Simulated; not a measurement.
# As2Cs2H4Ga8, r2SCAN: a self-consistent calculation at fixed positions

Program: an electronic-structure code (development build), plane waves with its own PAW datasets. The cell is a known structure type with other elements put in, then strained and with its atoms displaced. It was generated, and needn't be a real material.

## Input

Lengths are in Å, energies in eV and positions fractional. Keys for the starting density, mixing and convergence are left out.

```yaml
crystal:
  lattice:
    - [0.005962, 6.19917, 4.395071]
    - [0.001085, -6.198517, 4.39415]
    - [6.42749, 0.002203, -4.389455]
  atoms:
    - { symbol: As, position: [0.006095, 0.995662, 0.00487] }
    - { symbol: As, position: [0.751095, 0.236903, 0.492162] }
    - { symbol: Cs, position: [0.481972, 0.486065, 0.003217] }
    - { symbol: Cs, position: [0.230701, 0.732299, 0.501311] }
    - { symbol: H, position: [0.998937, 0.643813, 0.922635] }
    - { symbol: H, position: [0.731421, 0.088453, 0.081722] }
    - { symbol: H, position: [0.831719, 0.980865, 0.580373] }
    - { symbol: H, position: [0.398396, 0.260256, 0.423825] }
    - { symbol: Ga, position: [0.209328, 0.268665, 0.234381] }
    - { symbol: Ga, position: [0.03069, 0.973911, 0.749418] }
    - { symbol: Ga, position: [0.722631, 0.281586, 0.260816] }
    - { symbol: Ga, position: [0.010859, 0.464375, 0.743785] }
    - { symbol: Ga, position: [0.022581, 0.781863, 0.051724] }
    - { symbol: Ga, position: [0.736595, 0.969618, 0.949504] }
    - { symbol: Ga, position: [0.716291, 0.981692, 0.444022] }
    - { symbol: Ga, position: [0.533763, 0.278381, 0.560683] }
kpoints:
  mp_grid: { grid: [3, 3, 3], shift: [0.5, 0.5, 0.0] }
magnetization:
  spin_polarized: false
scf:
  occupations: { method: fermi_dirac }
  lower_state_search: "off"
hamiltonian:
  pseudopotentials: { kind: paw }
  xc: r2scan
basis:
  ecutwfc: 500
```

## Result

- Free energy: -51445.7824 eV per cell, -3215.3614 eV per atom (its zero depends on the PAW datasets)
- Energy extrapolated to zero smearing: -51445.6357 eV per cell
- Valence electrons: 156
- k-points at the start of the run: 14
- Spin: not polarised

Electrons near each atom are the smooth valence density's integral over a sphere (radii in Å: As 1.40, Cs 1.40, H 0.66, Ga 1.40). The spheres may overlap, only waves up to 11 Å⁻¹ are summed, and the values aren't ionic charges.

| Atom | Electrons |
|---|---|
| As 1 | 16.59 |
| As 2 | 16.70 |
| Cs 3 | 6.71 |
| Cs 4 | 6.72 |
| H 5 | 1.15 |
| H 6 | 1.06 |
| H 7 | 1.08 |
| H 8 | 1.06 |
| Ga 9 | 12.83 |
| Ga 10 | 12.49 |
| Ga 11 | 12.79 |
| Ga 12 | 12.71 |
| Ga 13 | 13.72 |
| Ga 14 | 13.38 |
| Ga 15 | 13.98 |
| Ga 16 | 13.08 |

Long-wave Fourier components of the smooth valence density, as its integral over the cell times exp(-iG·r), in electrons:

| h k l | d, Å | Re | Im |
|---|---|---|---|
| 0 0 1 | 6.431 | 0.23 | -0.87 |
| 1 0 0 | 6.268 | 29.0 | 27.8 |
| 0 1 0 | 6.265 | 28.0 | -27.8 |
| 0 1 -1 | 6.260 | 26.7 | 28.2 |
| 1 0 -1 | 6.258 | 27.1 | -28.4 |
| 1 -1 0 | 6.199 | 0.17 | -0.33 |
| 1 -1 1 | 4.465 | 39.9 | -1.01 |
| 1 -1 -1 | 4.461 | 36.6 | -1.61 |
| 1 1 -1 | 4.395 | -1.36 | -0.26 |
| 1 0 1 | 3.683 | 29.4 | 1.07 |
| 0 1 1 | 3.681 | -3.89 | 28.1 |
| 0 1 -2 | 3.678 | 29.5 | 4.92 |
| 1 0 -2 | 3.677 | 0.55 | 28.4 |
| 1 1 0 | 3.631 | 31.8 | 39.4 |

This state isn't known to be the ground state.
